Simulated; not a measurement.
# LiFeZr2F11, PBE: a self-consistent calculation at fixed positions

Program: an electronic-structure code (development build), plane waves with its own PAW datasets. The cell is a known structure type with other elements put in, then strained and with its atoms displaced. It was generated, and needn't be a real material.

## Input

Lengths are in Å, energies in eV and positions fractional. Keys for the starting density, mixing and convergence are left out.

```yaml
crystal:
  lattice:
    - [4.55823, 3.461557, -0.214466]
    - [4.404752, -3.254922, -0.088947]
    - [3.619941, 0.20776, -7.070163]
  atoms:
    - { symbol: Li, position: [0.985409, 0.984524, 0.020688] }
    - { symbol: Fe, position: [0.052642, 0.002801, 0.472313] }
    - { symbol: Zr, position: [0.517469, 0.515457, 0.74602] }
    - { symbol: Zr, position: [0.481715, 0.509133, 0.221433] }
    - { symbol: F, position: [0.49345, 0.527283, 0.488577] }
    - { symbol: F, position: [0.365133, 0.673449, 0.021735] }
    - { symbol: F, position: [0.666822, 0.349572, 0.994057] }
    - { symbol: F, position: [0.276595, 0.215926, 0.349406] }
    - { symbol: F, position: [0.759972, 0.752043, 0.634865] }
    - { symbol: F, position: [0.285923, 0.297951, 0.886346] }
    - { symbol: F, position: [0.738297, 0.769922, 0.097054] }
    - { symbol: F, position: [0.221352, 0.817982, 0.696503] }
    - { symbol: F, position: [0.168884, 0.754294, 0.307244] }
    - { symbol: F, position: [0.753677, 0.179536, 0.321742] }
    - { symbol: F, position: [0.793722, 0.225134, 0.699957] }
kpoints:
  mp_grid: { grid: [4, 4, 3], shift: [0.0, 0.5, 0.0] }
magnetization:
  spin_polarized: false
scf:
  occupations: { method: fermi_dirac }
  lower_state_search: "off"
hamiltonian:
  pseudopotentials: { kind: paw }
  xc: pbe
basis:
  ecutwfc: 420
```

## Result

- Free energy: -21958.2188 eV per cell, -1463.8813 eV per atom (its zero depends on the PAW datasets)
- Energy extrapolated to zero smearing: -21958.1460 eV per cell
- Valence electrons: 120
- k-points at the start of the run: 24
- Spin: not polarised

Electrons near each atom are the smooth valence density's integral over a sphere (radii in Å: Li 1.40, Fe 1.40, Zr 1.40, F 0.96). The spheres may overlap, only waves up to 11 Å⁻¹ are summed, and the values aren't ionic charges.

| Atom | Electrons |
|---|---|
| Li 1 | 2.72 |
| Fe 2 | 15.86 |
| Zr 3 | 11.10 |
| Zr 4 | 10.92 |
| F 5 | 6.76 |
| F 6 | 6.87 |
| F 7 | 6.78 |
| F 8 | 6.86 |
| F 9 | 6.78 |
| F 10 | 6.84 |
| F 11 | 6.74 |
| F 12 | 6.72 |
| F 13 | 6.78 |
| F 14 | 6.69 |
| F 15 | 6.75 |

Long-wave Fourier components of the smooth valence density, as its integral over the cell times exp(-iG·r), in electrons:

| h k l | d, Å | Re | Im |
|---|---|---|---|
| 0 0 1 | 6.940 | -11.1 | -3.30 |
| 1 0 0 | 5.157 | -12.6 | -2.67 |
| 1 0 1 | 5.061 | -21.1 | 3.29 |
| 0 1 0 | 5.038 | -7.47 | 3.44 |
| 0 1 1 | 4.776 | -17.2 | -3.82 |
| 1 1 1 | 4.462 | -6.99 | 3.03 |
| 1 1 0 | 3.919 | 46.0 | -1.19 |
| 0 1 -1 | 3.616 | -15.2 | 3.79 |
| 1 1 2 | 3.607 | -5.69 | -4.75 |
| 1 0 -1 | 3.588 | -10.1 | 5.75 |
| 1 0 2 | 3.492 | 29.2 | 3.87 |
| 0 0 2 | 3.470 | 0.46 | 1.99 |
| 1 -1 0 | 3.354 | 29.7 | -3.43 |
| 0 1 2 | 3.337 | 33.3 | 6.48 |

This state isn't known to be the ground state.
